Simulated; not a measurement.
# Hg2La2Cs2Se6, a composed functional: a self-consistent calculation at fixed positions

Program: an electronic-structure code (development build), plane waves with its own PAW datasets. The cell is strained, with displaced atoms. It was generated, and needn't be a real material.

## Input

Lengths are in Å, energies in eV and positions fractional. Keys for the starting density, mixing and convergence are left out.

```yaml
crystal:
  lattice:
    - [4.400306, -0.011965, 0.013226]
    - [2.221536, -7.91191, -0.004864]
    - [-0.034283, -0.016645, -11.329303]
  atoms:
    - { symbol: Hg, position: [0.42578, 0.116335, 0.749098] }
    - { symbol: Hg, position: [0.584038, 0.911607, 0.253018] }
    - { symbol: La, position: [0.953706, 0.995399, 0.993511] }
    - { symbol: La, position: [0.024678, 0.99762, 0.529473] }
    - { symbol: Cs, position: [0.801996, 0.49678, 0.746876] }
    - { symbol: Cs, position: [0.269858, 0.464247, 0.239202] }
    - { symbol: Se, position: [0.394136, 0.237685, 0.952302] }
    - { symbol: Se, position: [0.637683, 0.716628, 0.441605] }
    - { symbol: Se, position: [0.618439, 0.757204, 0.048832] }
    - { symbol: Se, position: [0.318657, 0.249645, 0.553683] }
    - { symbol: Se, position: [0.056388, 0.873861, 0.744666] }
    - { symbol: Se, position: [0.950814, 0.143007, 0.255517] }
kpoints:
  mp_grid: { grid: [4, 3, 2], shift: [0.5, 0.0, 0.5] }
magnetization:
  spin_polarized: false
scf:
  occupations: { method: fermi_dirac, width: 0.0217 }
  lower_state_search: "off"
hamiltonian:
  pseudopotentials: { kind: paw }
  xc: { exchange: { rpbe: 0.84, b88: 0.16 }, correlation: pbesol }
basis:
  ecutwfc: 420
```

## Result

- Free energy: -84537.4054 eV per cell, -7044.7838 eV per atom (its zero depends on the PAW datasets)
- Energy extrapolated to zero smearing: -84537.4054 eV per cell
- Valence electrons: 176
- k-points at the start of the run: 12
- Spin: not polarised

Electrons near each atom are the smooth valence density's integral over a sphere (radii in Å: Hg 1.40, La 1.40, Cs 1.40, Se 1.40). The spheres may overlap, only waves up to 11 Å⁻¹ are summed, and the values aren't ionic charges.

| Atom | Electrons |
|---|---|
| Hg 1 | 18.73 |
| Hg 2 | 18.58 |
| La 3 | 8.24 |
| La 4 | 8.28 |
| Cs 5 | 6.70 |
| Cs 6 | 6.72 |
| Se 7 | 15.17 |
| Se 8 | 14.98 |
| Se 9 | 15.09 |
| Se 10 | 15.17 |
| Se 11 | 15.17 |
| Se 12 | 14.99 |

Long-wave Fourier components of the smooth valence density, as its integral over the cell times exp(-iG·r), in electrons:

| h k l | d, Å | Re | Im |
|---|---|---|---|
| 0 0 1 | 11.329 | -0.50 | 1.63 |
| 0 1 0 | 7.906 | 51.9 | -5.25 |
| 0 1 1 | 6.492 | 20.1 | 2.62 |
| 0 1 -1 | 6.474 | -13.4 | -1.90 |
| 0 0 2 | 5.665 | -15.0 | -2.33 |
| 0 1 2 | 4.611 | -21.6 | 1.75 |
| 0 1 -2 | 4.598 | -19.3 | 6.44 |
| 1 1 0 | 4.245 | -35.6 | -1.33 |
| 1 0 0 | 4.233 | -23.2 | -0.19 |
| 1 1 -1 | 3.982 | 19.3 | 7.04 |
| 1 0 -1 | 3.974 | -32.4 | 0.89 |
| 1 1 1 | 3.969 | -17.8 | 8.92 |
| 1 0 1 | 3.957 | 19.5 | 8.54 |
| 0 2 0 | 3.953 | -23.9 | -4.50 |

This state isn't known to be the ground state.
